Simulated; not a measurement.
# Cs2I2Hg2Cl2, LC-ωPBE: a self-consistent calculation at fixed positions

Program: an electronic-structure code (development build), plane waves with its own PAW datasets. The cell is a known structure type with other elements put in, at an estimated volume. It was generated, and needn't be a real material.

## Input

Lengths are in Å, energies in eV and positions fractional. Keys for the starting density, mixing and convergence are left out.

```yaml
crystal:
  lattice:
    - [4.922431, 0.0, 0.0]
    - [2.461215, -7.978623, 0.0]
    - [0.0, 0.0, -7.782656]
  atoms:
    - { symbol: Cs, position: [0.39647, 0.20706, 0.25] }
    - { symbol: Cs, position: [0.60353, 0.79294, 0.75] }
    - { symbol: I, position: [0.29755, 0.4049, 0.75] }
    - { symbol: I, position: [0.70245, 0.5951, 0.25] }
    - { symbol: Hg, position: [0.88317, 0.23366, 0.75] }
    - { symbol: Hg, position: [0.11683, 0.76634, 0.25] }
    - { symbol: Cl, position: [0.0, 0.0, 0.5] }
    - { symbol: Cl, position: [0.0, 0.0, 0.0] }
kpoints:
  mp_grid: { grid: [2, 1, 1], shift: [0, 0, 0] }
magnetization:
  spin_polarized: false
scf:
  occupations: { method: fermi_dirac }
hamiltonian:
  pseudopotentials: { kind: paw }
  xc: lc_wpbe
basis:
  ecutwfc: 420
```

## Result

The hybrid ran on the mesh above. Its free energy and density were then corrected to a 4×3×3 mesh, by adding the change that a PBE run showed between the two meshes.

- Free energy: -56134.8280 eV per cell, -7016.8535 eV per atom (its zero depends on the PAW datasets)
- Valence electrons: 106
- k-points at the start of the run: 2
- Spin: not polarised

Electrons near each atom are the smooth valence density's integral over a sphere (radii in Å: Cs 1.40, I 1.40, Hg 1.40, Cl 1.28). The spheres may overlap, only waves up to 11 Å⁻¹ are summed, and the values aren't ionic charges.

| Atom | Electrons |
|---|---|
| Cs 1 | 6.68 |
| Cs 2 | 6.68 |
| I 3 | 15.15 |
| I 4 | 15.15 |
| Hg 5 | 18.57 |
| Hg 6 | 18.57 |
| Cl 7 | 6.22 |
| Cl 8 | 6.22 |

Long-wave Fourier components of the smooth valence density, as its integral over the cell times exp(-iG·r), in electrons:

| h k l | d, Å | Re | Im |
|---|---|---|---|
| 0 1 0 | 7.979 | -5.26 | 0.00 |
| 0 1 1 | 5.571 | 38.4 | 0.00 |
| 0 1 -1 | 5.571 | -38.4 | 0.00 |
| 1 0 0 | 4.704 | 18.3 | 0.00 |
| 1 1 0 | 4.704 | 18.3 | 0.00 |
| 1 0 1 | 4.026 | -2.07 | 0.00 |
| 1 0 -1 | 4.026 | 2.07 | 0.00 |
| 1 1 1 | 4.026 | 2.08 | 0.00 |
| 1 1 -1 | 4.026 | -2.08 | 0.00 |
| 0 2 0 | 3.989 | -18.6 | 0.00 |
| 0 0 2 | 3.891 | -53.8 | 0.00 |
| 1 2 0 | 3.613 | 13.3 | 0.00 |
| 1 -1 0 | 3.613 | 13.3 | 0.00 |
| 0 2 1 | 3.550 | -19.8 | 0.00 |

This state isn't known to be the ground state.
